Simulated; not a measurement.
# Hg2In4S8, r2SCAN: a self-consistent calculation at fixed positions

Program: an electronic-structure code (development build), plane waves with its own PAW datasets. The cell is strained, with displaced atoms. It was generated, and needn't be a real material.

## Input

Lengths are in Å, energies in eV and positions fractional. Keys for the starting density, mixing and convergence are left out.

```yaml
crystal:
  lattice:
    - [0.008843, 5.464537, 5.432853]
    - [5.453104, -0.032873, 5.474568]
    - [5.400655, 5.453802, 0.019577]
  atoms:
    - { symbol: Hg, position: [0.002598, 0.007276, 0.003077] }
    - { symbol: Hg, position: [0.253368, 0.27139, 0.254109] }
    - { symbol: In, position: [0.636946, 0.60668, 0.645504] }
    - { symbol: In, position: [0.146861, 0.615553, 0.602089] }
    - { symbol: In, position: [0.621756, 0.62839, 0.069194] }
    - { symbol: In, position: [0.607634, 0.110059, 0.653569] }
    - { symbol: S, position: [0.411253, 0.386406, 0.382448] }
    - { symbol: S, position: [0.377137, 0.896795, 0.855997] }
    - { symbol: S, position: [0.353509, 0.387169, 0.896724] }
    - { symbol: S, position: [0.863414, 0.411018, 0.837841] }
    - { symbol: S, position: [0.826684, 0.387731, 0.411941] }
    - { symbol: S, position: [0.83245, 0.837781, 0.836628] }
    - { symbol: S, position: [0.39594, 0.84535, 0.375761] }
    - { symbol: S, position: [0.867276, 0.842957, 0.412423] }
kpoints:
  mp_grid: { grid: [3, 3, 3], shift: [0.0, 0.0, 0.5] }
magnetization:
  spin_polarized: false
scf:
  occupations: { method: fermi_dirac }
  lower_state_search: "off"
hamiltonian:
  pseudopotentials: { kind: paw }
  xc: r2scan
basis:
  ecutwfc: 500
```

## Result

- Free energy: -57355.0052 eV per cell, -4096.7861 eV per atom (its zero depends on the PAW datasets)
- Energy extrapolated to zero smearing: -57355.0047 eV per cell
- Valence electrons: 140
- k-points at the start of the run: 14
- Spin: not polarised

Electrons near each atom are the smooth valence density's integral over a sphere (radii in Å: Hg 1.40, In 1.40, S 1.32). The spheres may overlap, only waves up to 11 Å⁻¹ are summed, and the values aren't ionic charges.

| Atom | Electrons |
|---|---|
| Hg 1 | 18.56 |
| Hg 2 | 18.68 |
| In 3 | 11.55 |
| In 4 | 11.43 |
| In 5 | 11.58 |
| In 6 | 11.53 |
| S 7 | 5.44 |
| S 8 | 5.52 |
| S 9 | 5.46 |
| S 10 | 5.55 |
| S 11 | 5.32 |
| S 12 | 5.59 |
| S 13 | 5.27 |
| S 14 | 5.38 |

Long-wave Fourier components of the smooth valence density, as the integral over the cell of the density times exp(-iG·r), in electrons:

| h k l | d, Å | Re | Im |
|---|---|---|---|
| 0 1 0 | 6.339 | -4.28 | 0.10 |
| 1 1 1 | 6.288 | 6.96 | -7.12 |
| 1 0 0 | 6.274 | -3.29 | -0.61 |
| 0 0 1 | 6.258 | 1.67 | 5.10 |
| 1 0 1 | 5.475 | -8.69 | -1.29 |
| 1 1 0 | 5.444 | -3.19 | 0.55 |
| 0 1 1 | 5.422 | -0.68 | 0.55 |
| 1 -1 0 | 3.868 | 29.8 | 0.37 |
| 0 1 -1 | 3.868 | 30.7 | -1.07 |
| 1 2 1 | 3.863 | 30.1 | -6.39 |
| 2 1 1 | 3.853 | 31.0 | 0.81 |
| 1 1 2 | 3.837 | 32.8 | -7.22 |
| 1 0 -1 | 3.820 | 30.5 | 3.55 |
| 1 -1 1 | 3.311 | 29.0 | -21.4 |

This state isn't known to be the ground state.
